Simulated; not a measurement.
# Se2Na2P4Pb4, LDA with spin-orbit coupling: a self-consistent calculation at fixed positions

Program: an electronic-structure code (development build), plane waves with its own PAW datasets. The cell is a known structure type with other elements put in, at an estimated volume. It was generated, and needn't be a real material.

## Input

Lengths are in Å, energies in eV and positions fractional. Keys for the starting density, mixing and convergence are left out.

```yaml
crystal:
  lattice:
    - [0.0, 5.020738, 0.0]
    - [6.302842, -2.510369, 0.0]
    - [-0.063995, 2.510369, -10.407863]
  atoms:
    - { symbol: Se, position: [0.5, 0.0, 0.0] }
    - { symbol: Na, position: [0.29713, 0.46063, 0.86637] }
    - { symbol: Na, position: [0.70287, 0.53937, 0.13363] }
    - { symbol: P, position: [0.46684, 0.30779, 0.37411] }
    - { symbol: P, position: [0.53316, 0.69221, 0.62589] }
    - { symbol: Pb, position: [0.01732, 0.8547, 0.82006] }
    - { symbol: Pb, position: [0.98268, 0.1453, 0.17994] }
    - { symbol: Se, position: [0.5, 0.5, 0.5] }
    - { symbol: P, position: [0.33593, 0.76023, 0.08837] }
    - { symbol: P, position: [0.66407, 0.23977, 0.91163] }
    - { symbol: Pb, position: [0.17723, 0.7629, 0.40844] }
    - { symbol: Pb, position: [0.82277, 0.2371, 0.59156] }
kpoints:
  mp_grid: { grid: [4, 3, 2], shift: [0.0, 0.5, 0.5] }
magnetization:
  noncollinear: true
  spin_orbit: true
scf:
  occupations: { method: fermi_dirac, width: 0.0167 }
hamiltonian:
  pseudopotentials: { kind: paw_fr }
  xc: lda
basis:
  ecutwfc: 420
```

## Result

- Free energy: -63144.7579 eV per cell, -5262.0632 eV per atom (its zero depends on the PAW datasets)
- Energy extrapolated to zero smearing: -63144.7542 eV per cell
- Valence electrons: 126
- k-points at the start of the run: 12
- Spin: spinor wavefunctions, with every site's spin moment under 0.01 μB

Electrons near each atom are the smooth valence density's integral over a sphere (radii in Å: Se 1.40, Na 1.40, P 1.39, Pb 1.40). The spheres may overlap, only waves up to 11 Å⁻¹ are summed, and the values aren't ionic charges.

| Atom | Electrons |
|---|---|
| Se 1 | 16.35 |
| Na 2 | 8.30 |
| Na 3 | 8.30 |
| P 4 | 5.41 |
| P 5 | 5.41 |
| Pb 6 | 11.96 |
| Pb 7 | 11.96 |
| Se 8 | 16.37 |
| P 9 | 5.49 |
| P 10 | 5.49 |
| Pb 11 | 11.94 |
| Pb 12 | 11.94 |

Long-wave Fourier components of the smooth valence density, as its integral over the cell times exp(-iG·r), in electrons:

| h k l | d, Å | Re | Im |
|---|---|---|---|
| 0 0 1 | 10.408 | 2.04 | 0.00 |
| 0 1 0 | 6.303 | -1.67 | 0.00 |
| 0 1 -1 | 5.406 | 26.1 | 0.00 |
| 0 1 1 | 5.377 | 21.9 | 0.00 |
| 0 0 2 | 5.204 | 23.8 | 0.00 |
| 1 0 0 | 4.554 | -10.7 | 0.00 |
| 1 -1 1 | 4.554 | -10.7 | 0.00 |
| 1 0 1 | 4.549 | -1.31 | 0.00 |
| 1 -1 0 | 4.549 | -1.32 | 0.00 |
| 0 1 -2 | 4.025 | 9.91 | 0.00 |
| 0 1 2 | 4.001 | -20.1 | 0.00 |
| 1 0 -1 | 3.875 | -0.37 | 0.00 |
| 1 -1 2 | 3.875 | -0.36 | 0.00 |
| 1 0 2 | 3.867 | -6.40 | 0.00 |

This state isn't known to be the ground state.
